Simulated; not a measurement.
# Gd2Nd, a composed functional: a self-consistent calculation at fixed positions

Program: an electronic-structure code (development build), plane waves with its own PAW datasets. The cell matches entry 1539625 of the Crystallography Open Database, at 1.011 times its volume per atom.

## Input

Lengths are in Å, energies in eV and positions fractional. Keys for the starting density, mixing and convergence are left out.

```yaml
crystal:
  lattice:
    - [4.26311387, 0.0, 0.0]
    - [-2.13155693, 3.69196502, 0.0]
    - [0.0, 0.0, 4.26311387]
  atoms:
    - { symbol: Gd, position: [0.3333, 0.6667, 0.5] }
    - { symbol: Gd, position: [0.6666, 0.3333, 0.5] }
    - { symbol: Nd, position: [0.0, 0.0, 0.0] }
kpoints:
  mp_grid: { grid: [5, 5, 4], shift: [0.0, 0.0, 0.0] }
magnetization:
  spin_polarized: false
scf:
  occupations: { method: cold, width: 0.2413 }
hamiltonian:
  pseudopotentials: { kind: paw }
  xc: { exchange: r2scan, correlation: pbe }
basis:
  ecutwfc: 500
```

## Result

- Free energy: -26012.4133 eV per cell, -8670.8044 eV per atom (its zero depends on the PAW datasets)
- Energy extrapolated to zero smearing: -26012.3851 eV per cell
- Valence electrons: 50
- k-points at the start of the run: 51 (the crystal's symmetry wasn't imposed)
- Spin: not polarised

Electrons near each atom are the smooth valence density's integral over a sphere (radii in Å: Gd 1.40, Nd 1.40). The spheres may overlap, only waves up to 11 Å⁻¹ are summed, and the values aren't ionic charges.

| Atom | Electrons |
|---|---|
| Gd 1 | 16.77 |
| Gd 2 | 16.77 |
| Nd 3 | 11.76 |

Long-wave Fourier components of the smooth valence density, as its integral over the cell times exp(-iG·r), in electrons:

| h k l | d, Å | Re | Im |
|---|---|---|---|
| 0 0 1 | 4.263 | -17.7 | 0.00 |
| 0 1 0 | 3.692 | -4.18 | 0.00 |
| 1 0 0 | 3.692 | -4.19 | 0.00 |
| 1 -1 0 | 3.692 | -4.19 | 0.00 |
| 0 1 1 | 2.791 | 15.8 | 0.00 |
| 0 1 -1 | 2.791 | 15.7 | 0.00 |
| 1 0 1 | 2.791 | 15.7 | 0.00 |
| 1 0 -1 | 2.791 | 15.8 | 0.00 |
| 1 -1 1 | 2.791 | 15.8 | 0.00 |
| 1 -1 -1 | 2.791 | 15.7 | 0.00 |
| 1 1 0 | 2.132 | 17.9 | 0.00 |
| 1 -2 0 | 2.132 | 17.9 | 0.00 |
| 0 0 2 | 2.132 | 18.2 | 0.00 |
| 2 -1 0 | 2.132 | 17.9 | 0.01 |

This state isn't known to be the ground state.
